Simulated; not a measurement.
# InNSc3, r2SCAN: a self-consistent calculation at fixed positions

Program: an electronic-structure code (development build), plane waves with its own PAW datasets. The cell matches entry 1533894 of the Crystallography Open Database, at 1.024 times its volume per atom.

## Input

Lengths are in Å, energies in eV and positions fractional. Keys for the starting density, mixing and convergence are left out.

```yaml
crystal:
  lattice:
    - [4.484217, 0.0, 0.0]
    - [0.0, 4.484217, 0.0]
    - [0.0, 0.0, 4.484217]
  atoms:
    - { symbol: In, position: [0.0, 0.0, 0.0] }
    - { symbol: "N", position: [0.5, 0.5, 0.5] }
    - { symbol: Sc, position: [0.5, 0.5, 0.0] }
    - { symbol: Sc, position: [0.0, 0.5, 0.5] }
    - { symbol: Sc, position: [0.5, 0.0, 0.5] }
kpoints:
  mp_grid: { grid: [4, 4, 4], shift: [0.0, 0.0, 0.0] }
magnetization:
  spin_polarized: false
scf:
  occupations: { method: fermi_dirac }
  lower_state_search: "off"
hamiltonian:
  pseudopotentials: { kind: paw }
  xc: r2scan
basis:
  ecutwfc: 500
```

## Result

- Free energy: -12424.8446 eV per cell, -2484.9689 eV per atom (its zero depends on the PAW datasets)
- Energy extrapolated to zero smearing: -12424.8042 eV per cell
- Valence electrons: 51
- k-points at the start of the run: 10
- Spin: not polarised

Electrons near each atom are the smooth valence density's integral over a sphere (radii in Å: In 1.40, N 1.02, Sc 1.40). The spheres may overlap, only waves up to 11 Å⁻¹ are summed, and the values aren't ionic charges.

| Atom | Electrons |
|---|---|
| In 1 | 11.66 |
| N 2 | 4.94 |
| Sc 3 | 9.64 |
| Sc 4 | 9.64 |
| Sc 5 | 9.64 |

Long-wave Fourier components of the smooth valence density, as its integral over the cell times exp(-iG·r), in electrons:

| h k l | d, Å | Re | Im |
|---|---|---|---|
| 0 0 1 | 4.484 | -2.50 | 0.00 |
| 0 1 0 | 4.484 | -2.50 | 0.00 |
| 1 0 0 | 4.484 | -2.50 | 0.00 |
| 0 1 1 | 3.171 | 5.02 | 0.00 |
| 0 1 -1 | 3.171 | 5.02 | 0.00 |
| 1 0 1 | 3.171 | 5.02 | 0.00 |
| 1 0 -1 | 3.171 | 5.02 | 0.00 |
| 1 1 0 | 3.171 | 5.02 | 0.00 |
| 1 -1 0 | 3.171 | 5.02 | 0.00 |
| 1 1 1 | 2.589 | 19.9 | 0.00 |
| 1 1 -1 | 2.589 | 19.9 | 0.00 |
| 1 -1 1 | 2.589 | 19.9 | 0.00 |
| 1 -1 -1 | 2.589 | 19.9 | 0.00 |
| 0 0 2 | 2.242 | 22.2 | 0.00 |

This state isn't known to be the ground state.
